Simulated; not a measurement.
# DyClBi2O4, PBEsol: a self-consistent calculation at fixed positions

Program: an electronic-structure code (development build), plane waves with its own PAW datasets. The cell is a known structure type with other elements put in, at an estimated volume. It was generated, and needn't be a real material.

## Input

Lengths are in Å, energies in eV and positions fractional. Keys for the starting density, mixing and convergence are left out.

```yaml
crystal:
  lattice:
    - [3.850023, 0.0, 0.0]
    - [0.0, 3.850023, 0.0]
    - [0.0, 0.0, 9.091256]
  atoms:
    - { symbol: Dy, position: [0.0, 0.0, 0.0] }
    - { symbol: Cl, position: [0.0, 0.0, 0.5] }
    - { symbol: Bi, position: [0.5, 0.5, 0.7277] }
    - { symbol: Bi, position: [0.5, 0.5, 0.2723] }
    - { symbol: O, position: [0.5, 0.0, 0.85] }
    - { symbol: O, position: [0.0, 0.5, 0.85] }
    - { symbol: O, position: [0.5, 0.0, 0.15] }
    - { symbol: O, position: [0.0, 0.5, 0.15] }
kpoints:
  mp_grid: { grid: [5, 5, 2], shift: [0.5, 0.5, 0.0] }
magnetization:
  spin_polarized: false
scf:
  occupations: { method: fermi_dirac }
  lower_state_search: "off"
hamiltonian:
  pseudopotentials: { kind: paw }
  xc: pbesol
basis:
  ecutwfc: 420
```

## Result

- Free energy: -38286.4975 eV per cell, -4785.8122 eV per atom (its zero depends on the PAW datasets)
- Energy extrapolated to zero smearing: -38286.1030 eV per cell
- Valence electrons: 81
- k-points at the start of the run: 12
- Spin: not polarised

Electrons near each atom are the smooth valence density's integral over a sphere (radii in Å: Dy 1.40, Cl 1.28, Bi 1.40, O 0.95). The spheres may overlap, only waves up to 11 Å⁻¹ are summed, and the values aren't ionic charges.

| Atom | Electrons |
|---|---|
| Dy 1 | 17.97 |
| Cl 2 | 6.14 |
| Bi 3 | 12.75 |
| Bi 4 | 12.75 |
| O 5 | 5.67 |
| O 6 | 5.67 |
| O 7 | 5.67 |
| O 8 | 5.67 |

Long-wave Fourier components of the smooth valence density, as its integral over the cell times exp(-iG·r), in electrons:

| h k l | d, Å | Re | Im |
|---|---|---|---|
| 0 0 1 | 9.091 | 22.1 | 0.00 |
| 0 0 2 | 4.546 | -6.34 | 0.00 |
| 0 1 1 | 3.545 | 12.4 | 0.00 |
| 0 1 -1 | 3.545 | 12.4 | 0.00 |
| 1 0 1 | 3.545 | 12.4 | 0.00 |
| 1 0 -1 | 3.545 | 12.4 | 0.00 |
| 0 0 3 | 3.030 | -1.58 | 0.00 |
| 0 1 2 | 2.938 | 30.6 | 0.00 |
| 0 1 -2 | 2.938 | 30.6 | 0.00 |
| 1 0 2 | 2.938 | 30.6 | 0.00 |
| 1 0 -2 | 2.938 | 30.6 | 0.00 |
| 1 1 0 | 2.722 | 12.0 | 0.00 |
| 1 -1 0 | 2.722 | 12.0 | 0.00 |
| 1 1 1 | 2.608 | -2.97 | 0.00 |

This state isn't known to be the ground state.
